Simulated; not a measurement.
# Pt4Dy2, PBE: a self-consistent calculation at fixed positions

Program: an electronic-structure code (development build), plane waves with its own PAW datasets. The cell is strained, with displaced atoms. It was generated, and needn't be a real material.

## Input

Lengths are in Å, energies in eV and positions fractional. Keys for the starting density, mixing and convergence are left out.

```yaml
crystal:
  lattice:
    - [-0.043226, 3.767832, 3.67905]
    - [3.851296, -0.037512, 3.673335]
    - [3.907193, 3.818015, -0.093409]
  atoms:
    - { symbol: Pt, position: [0.622265, 0.657792, 0.617685] }
    - { symbol: Pt, position: [0.092616, 0.653162, 0.633323] }
    - { symbol: Pt, position: [0.710756, 0.644023, 0.064834] }
    - { symbol: Pt, position: [0.648732, 0.099389, 0.688227] }
    - { symbol: Dy, position: [0.037147, 0.939122, 0.014039] }
    - { symbol: Dy, position: [0.229193, 0.249698, 0.313869] }
kpoints:
  mp_grid: { grid: [4, 4, 4], shift: [0.0, 0.0, 0.0] }
magnetization:
  spin_polarized: true
scf:
  occupations: { method: tetrahedron }
hamiltonian:
  pseudopotentials: { kind: paw }
  xc: pbe
basis:
  ecutwfc: 420
```

## Result

- Free energy: -71304.8817 eV per cell, -11884.1469 eV per atom (its zero depends on the PAW datasets)
- Valence electrons: 112
- k-points at the start of the run: 36
- Spin: collinear
- Total spin moment of the cell: about 9.6 μB

Electrons near each atom are the smooth valence density's integral over a sphere (radii in Å: Pt 1.40, Dy 1.40). The spheres may overlap, only waves up to 11 Å⁻¹ are summed, and the values aren't ionic charges. The spin moments are the program's own, from other spheres that don't overlap.

| Atom | Electrons | Spin moment, μB |
|---|---|---|
| Pt 1 | 17.22 | 0.05 |
| Pt 2 | 17.54 | 0.04 |
| Pt 3 | 17.64 | 0.04 |
| Pt 4 | 17.44 | 0.04 |
| Dy 5 | 18.02 | 4.63 |
| Dy 6 | 17.91 | 4.63 |

Long-wave Fourier components of the smooth valence density, as its integral over the cell times exp(-iG·r), in electrons:

| h k l | d, Å | Re | Im |
|---|---|---|---|
| 0 0 1 | 4.477 | -2.87 | 11.7 |
| 1 0 0 | 4.397 | 7.06 | 7.92 |
| 0 1 0 | 4.391 | 1.49 | 16.4 |
| 1 1 1 | 4.330 | -4.45 | 2.53 |
| 0 1 1 | 3.900 | -4.82 | 9.76 |
| 1 0 1 | 3.811 | -5.99 | 0.86 |
| 1 1 0 | 3.721 | -10.8 | 3.16 |
| 1 1 2 | 2.729 | 18.0 | -15.3 |
| 1 0 -1 | 2.728 | 25.5 | 11.8 |
| 1 -1 0 | 2.722 | 21.1 | -7.73 |
| 0 1 -1 | 2.694 | 23.1 | 5.66 |
| 1 2 1 | 2.658 | 21.2 | 1.72 |
| 2 1 1 | 2.632 | 18.2 | -15.7 |
| 0 1 2 | 2.361 | 24.3 | 25.3 |

This state isn't known to be the ground state. An open f shell has many self-consistent states, and a run often ends in a higher one.
